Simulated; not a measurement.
# Se2CeRb, a composed functional: a self-consistent calculation at fixed positions

Program: an electronic-structure code (development build), plane waves with its own PAW datasets. The cell is strained, with displaced atoms. It was generated, and needn't be a real material.

## Input

Lengths are in Å, energies in eV and positions fractional. Keys for the starting density, mixing and convergence are left out.

```yaml
crystal:
  lattice:
    - [2.06619, 3.747008, 0.156002]
    - [-2.157981, 3.800004, 0.077925]
    - [-1.987055, 1.52707, 7.812044]
  atoms:
    - { symbol: Se, position: [0.195155, 0.544916, 0.679915] }
    - { symbol: Se, position: [0.850671, 0.456763, 0.286813] }
    - { symbol: Ce, position: [0.501849, 0.964194, 0.494445] }
    - { symbol: Rb, position: [0.981453, 0.006287, 0.989416] }
kpoints:
  mp_grid: { grid: [5, 5, 3], shift: [0.0, 0.5, 0.5] }
magnetization:
  spin_polarized: false
scf:
  occupations: { method: fermi_dirac }
  lower_state_search: standard
hamiltonian:
  pseudopotentials: { kind: paw }
  xc: { exchange: r2scan, correlation: pbe }
basis:
  ecutwfc: 500
```

## Result

- Free energy: -20829.3358 eV per cell, -5207.3340 eV per atom (its zero depends on the PAW datasets)
- Energy extrapolated to zero smearing: -20829.2191 eV per cell
- Valence electrons: 53
- k-points at the start of the run: 38
- Spin: not polarised

Electrons near each atom are the smooth valence density's integral over a sphere (radii in Å: Se 1.40, Ce 1.40, Rb 1.40). The spheres may overlap, only waves up to 11 Å⁻¹ are summed, and the values aren't ionic charges.

| Atom | Electrons |
|---|---|
| Se 1 | 15.24 |
| Se 2 | 15.21 |
| Ce 3 | 9.31 |
| Rb 4 | 7.50 |

Long-wave Fourier components of the smooth valence density, as its integral over the cell times exp(-iG·r), in electrons:

| h k l | d, Å | Re | Im |
|---|---|---|---|
| 0 0 1 | 7.797 | -12.3 | -0.90 |
| 0 0 2 | 3.898 | -7.60 | -2.96 |
| 1 1 0 | 3.683 | -5.86 | -0.13 |
| 0 1 1 | 3.677 | 0.83 | -1.28 |
| 1 1 1 | 3.653 | -10.1 | 3.19 |
| 1 0 0 | 3.633 | 10.6 | -0.99 |
| 0 1 0 | 3.551 | -12.6 | 1.23 |
| 1 0 -1 | 3.417 | -12.3 | 5.77 |
| 1 0 1 | 3.182 | 24.9 | 0.33 |
| 0 1 2 | 3.138 | 29.6 | 6.06 |
| 1 1 -1 | 3.080 | 30.5 | -4.69 |
| 1 1 2 | 3.028 | 16.7 | 0.57 |
| 0 1 -1 | 2.917 | 12.0 | -2.63 |
| 1 0 -2 | 2.790 | 3.33 | -1.07 |

This state isn't known to be the ground state.
